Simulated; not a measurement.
# Ge4Rh4Lu4, a composed functional: a self-consistent calculation at fixed positions

Program: an electronic-structure code (development build), plane waves with its own PAW datasets. The cell is a slab in vacuum. It was generated, and needn't be a real material.

## Input

Lengths are in Å, energies in eV and positions fractional. Keys for the starting density, mixing and convergence are left out.

```yaml
crystal:
  lattice:
    - [4.255921, 0.0, 0.0]
    - [0.060755, -6.797874, 0.0]
    - [0.0, 0.0, 17.54597]
  atoms:
    - { symbol: Ge, position: [0.269619, 0.832258, 0.266534] }
    - { symbol: Ge, position: [0.742532, 0.716113, 0.04711] }
    - { symbol: Ge, position: [0.297872, 0.33222, 0.391989] }
    - { symbol: Ge, position: [0.750047, 0.206841, 0.183073] }
    - { symbol: Rh, position: [0.279544, 0.183203, 0.253393] }
    - { symbol: Rh, position: [0.770647, 0.352345, 0.025125] }
    - { symbol: Rh, position: [0.318935, 0.680241, 0.418905] }
    - { symbol: Rh, position: [0.768915, 0.84863, 0.180387] }
    - { symbol: Lu, position: [0.270229, 0.522883, 0.129834] }
    - { symbol: Lu, position: [0.775813, 0.016996, 0.360371] }
    - { symbol: Lu, position: [0.235187, 0.036366, 0.089174] }
    - { symbol: Lu, position: [0.800254, 0.492764, 0.31948] }
kpoints:
  mp_grid: { grid: [4, 3, 1], shift: [0.5, 0.5, 0.0] }
magnetization:
  spin_polarized: false
scf:
  occupations: { method: fermi_dirac }
  lower_state_search: "off"
hamiltonian:
  pseudopotentials: { kind: paw }
  xc:
    exchange: { pbe: { weight: 1.0, kappa: 0.709, mu: 0.2766 } }
    correlation: pbesol
basis:
  ecutwfc: 420
```

## Result

- Free energy: -102372.7455 eV per cell, -8531.0621 eV per atom (its zero depends on the PAW datasets)
- Energy extrapolated to zero smearing: -102372.5856 eV per cell
- Valence electrons: 224
- k-points at the start of the run: 6
- Spin: not polarised

Electrons near each atom are the smooth valence density's integral over a sphere (radii in Å: Ge 1.40, Rh 1.40, Lu 1.40). The spheres may overlap, only waves up to 11 Å⁻¹ are summed, and the values aren't ionic charges.

| Atom | Electrons |
|---|---|
| Ge 1 | 13.11 |
| Ge 2 | 13.00 |
| Ge 3 | 13.14 |
| Ge 4 | 13.29 |
| Rh 5 | 16.51 |
| Rh 6 | 16.04 |
| Rh 7 | 16.06 |
| Rh 8 | 16.43 |
| Lu 9 | 22.83 |
| Lu 10 | 22.79 |
| Lu 11 | 22.84 |
| Lu 12 | 22.91 |

Long-wave Fourier components of the smooth valence density, as the integral over the cell of the density times exp(-iG·r), in electrons:

| h k l | d, Å | Re | Im |
|---|---|---|---|
| 0 0 1 | 17.546 | 26.9 | -154 |
| 0 0 2 | 8.773 | -21.4 | -8.05 |
| 0 1 0 | 6.798 | -0.50 | -5.09 |
| 0 1 1 | 6.339 | -2.70 | -10.6 |
| 0 1 -1 | 6.339 | 6.37 | 2.26 |
| 0 0 3 | 5.849 | 25.9 | -49.5 |
| 0 1 2 | 5.373 | -11.6 | -2.19 |
| 0 1 -2 | 5.373 | -16.8 | 12.9 |
| 0 1 3 | 4.434 | -1.45 | -1.33 |
| 0 1 -3 | 4.434 | -15.2 | -18.4 |
| 0 0 4 | 4.386 | -36.9 | -24.0 |
| 1 0 0 | 4.256 | -1.24 | 0.81 |
| 1 0 1 | 4.136 | 2.80 | 3.01 |
| 1 0 -1 | 4.136 | 6.49 | 3.29 |

This state isn't known to be the ground state.
